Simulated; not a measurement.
# Fe2In4S8, PBE: a self-consistent calculation at fixed positions

Program: an electronic-structure code (development build), plane waves with its own PAW datasets. The cell is strained, with displaced atoms. It was generated, and needn't be a real material.

## Input

Lengths are in Å, energies in eV and positions fractional. Keys for the starting density, mixing and convergence are left out.

```yaml
crystal:
  lattice:
    - [0.048321, 5.262714, 5.266622]
    - [5.360404, 0.015774, 5.299168]
    - [5.35459, 5.289446, 0.021589]
  atoms:
    - { symbol: Fe, position: [0.004599, 0.001663, 0.985649] }
    - { symbol: Fe, position: [0.243504, 0.250583, 0.255019] }
    - { symbol: In, position: [0.627535, 0.633701, 0.626687] }
    - { symbol: In, position: [0.125082, 0.611624, 0.629029] }
    - { symbol: In, position: [0.621115, 0.622634, 0.133535] }
    - { symbol: In, position: [0.626065, 0.123652, 0.627015] }
    - { symbol: S, position: [0.382609, 0.379461, 0.382414] }
    - { symbol: S, position: [0.399943, 0.872765, 0.871696] }
    - { symbol: S, position: [0.388549, 0.387371, 0.84753] }
    - { symbol: S, position: [0.85676, 0.416196, 0.867859] }
    - { symbol: S, position: [0.850345, 0.386533, 0.383767] }
    - { symbol: S, position: [0.868252, 0.87067, 0.860984] }
    - { symbol: S, position: [0.376356, 0.854758, 0.386777] }
    - { symbol: S, position: [0.871281, 0.857942, 0.400701] }
kpoints:
  mp_grid: { grid: [3, 3, 3], shift: [0.5, 0.5, 0.0] }
magnetization:
  spin_polarized: false
scf:
  occupations: { method: fermi_dirac }
  lower_state_search: "off"
hamiltonian:
  pseudopotentials: { kind: paw }
  xc: pbe
basis:
  ecutwfc: 420
```

## Result

- Free energy: -38570.8237 eV per cell, -2755.0588 eV per atom (its zero depends on the PAW datasets)
- Energy extrapolated to zero smearing: -38570.5151 eV per cell
- Valence electrons: 132
- k-points at the start of the run: 14
- Spin: not polarised

Electrons near each atom are the smooth valence density's integral over a sphere (radii in Å: Fe 1.40, In 1.40, S 1.32). The spheres may overlap, only waves up to 11 Å⁻¹ are summed, and the values aren't ionic charges.

| Atom | Electrons |
|---|---|
| Fe 1 | 15.20 |
| Fe 2 | 15.28 |
| In 3 | 11.59 |
| In 4 | 11.58 |
| In 5 | 11.57 |
| In 6 | 11.56 |
| S 7 | 5.39 |
| S 8 | 5.40 |
| S 9 | 5.36 |
| S 10 | 5.44 |
| S 11 | 5.38 |
| S 12 | 5.38 |
| S 13 | 5.35 |
| S 14 | 5.38 |

Long-wave Fourier components of the smooth valence density, as its integral over the cell times exp(-iG·r), in electrons:

| h k l | d, Å | Re | Im |
|---|---|---|---|
| 1 1 1 | 6.142 | -2.50 | -3.37 |
| 0 1 0 | 6.118 | -3.75 | 3.22 |
| 0 0 1 | 6.109 | -3.98 | 4.67 |
| 1 0 0 | 6.068 | -2.71 | 2.84 |
| 0 1 1 | 5.333 | 0.03 | 1.70 |
| 1 1 0 | 5.272 | -1.45 | -1.04 |
| 1 0 1 | 5.268 | -0.85 | 0.71 |
| 1 2 1 | 3.768 | 25.6 | 3.06 |
| 1 1 2 | 3.763 | 25.4 | 1.97 |
| 1 -1 0 | 3.733 | 25.6 | 0.27 |
| 0 1 -1 | 3.730 | 25.6 | -1.07 |
| 1 0 -1 | 3.730 | 25.4 | -1.04 |
| 2 1 1 | 3.723 | 25.5 | 1.26 |
| 1 2 2 | 3.224 | 20.6 | -23.0 |

This state isn't known to be the ground state.
